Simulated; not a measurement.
# Al3Tm2Si2, r2SCAN: a self-consistent calculation at fixed positions

Program: an electronic-structure code (development build), plane waves with its own PAW datasets. The cell is strained, with displaced atoms. It was generated, and needn't be a real material.

## Input

Lengths are in Å, energies in eV and positions fractional. Keys for the starting density, mixing and convergence are left out.

```yaml
crystal:
  lattice:
    - [-0.002092, 3.989063, -0.001788]
    - [4.988828, -1.997154, 0.001829]
    - [1.179755, 0.002254, -6.431992]
  atoms:
    - { symbol: Al, position: [0.958562, 0.008313, 0.035084] }
    - { symbol: Tm, position: [0.607396, 0.23032, 0.661449] }
    - { symbol: Tm, position: [0.46551, 0.782495, 0.28802] }
    - { symbol: Al, position: [0.258561, 0.592335, 0.871288] }
    - { symbol: Al, position: [0.709746, 0.379832, 0.12738] }
    - { symbol: Si, position: [0.08342, 0.141425, 0.34437] }
    - { symbol: Si, position: [0.86609, 0.799882, 0.634784] }
kpoints:
  mp_grid: { grid: [5, 4, 3], shift: [0.5, 0.5, 0.5] }
magnetization:
  spin_polarized: false
scf:
  occupations: { method: fermi_dirac }
  lower_state_search: standard
hamiltonian:
  pseudopotentials: { kind: paw }
  xc: r2scan
basis:
  ecutwfc: 500
```

## Result

- Free energy: -28744.5622 eV per cell, -4106.3660 eV per atom (its zero depends on the PAW datasets)
- Energy extrapolated to zero smearing: -28744.2645 eV per cell
- Valence electrons: 63
- k-points at the start of the run: 30
- Spin: not polarised

Electrons near each atom are the smooth valence density's integral over a sphere (radii in Å: Al 1.40, Tm 1.40, Si 1.40). The spheres may overlap, only waves up to 11 Å⁻¹ are summed, and the values aren't ionic charges.

| Atom | Electrons |
|---|---|
| Al 1 | 2.44 |
| Tm 2 | 20.97 |
| Tm 3 | 21.24 |
| Al 4 | 2.15 |
| Al 5 | 2.21 |
| Si 6 | 3.81 |
| Si 7 | 3.52 |

Long-wave Fourier components of the smooth valence density, as its integral over the cell times exp(-iG·r), in electrons:

| h k l | d, Å | Re | Im |
|---|---|---|---|
| 0 0 1 | 6.432 | -14.6 | -3.29 |
| 0 1 0 | 4.906 | 7.86 | -0.07 |
| 0 1 1 | 4.292 | 25.8 | 1.98 |
| 1 -1 0 | 3.697 | -16.5 | 4.06 |
| 1 0 0 | 3.694 | -27.5 | 7.98 |
| 0 1 -1 | 3.600 | -31.1 | 7.06 |
| 1 0 1 | 3.303 | -2.61 | -0.39 |
| 1 -1 -1 | 3.302 | -18.2 | 6.74 |
| 0 0 2 | 3.216 | -22.0 | -7.60 |
| 1 -1 1 | 3.116 | 30.3 | -0.94 |
| 1 0 -1 | 3.112 | 21.8 | -8.88 |
| 0 1 2 | 2.944 | -23.2 | -6.78 |
| 1 -2 0 | 2.531 | 20.5 | -2.89 |
| 1 1 0 | 2.528 | 7.61 | -2.02 |

This state isn't known to be the ground state.
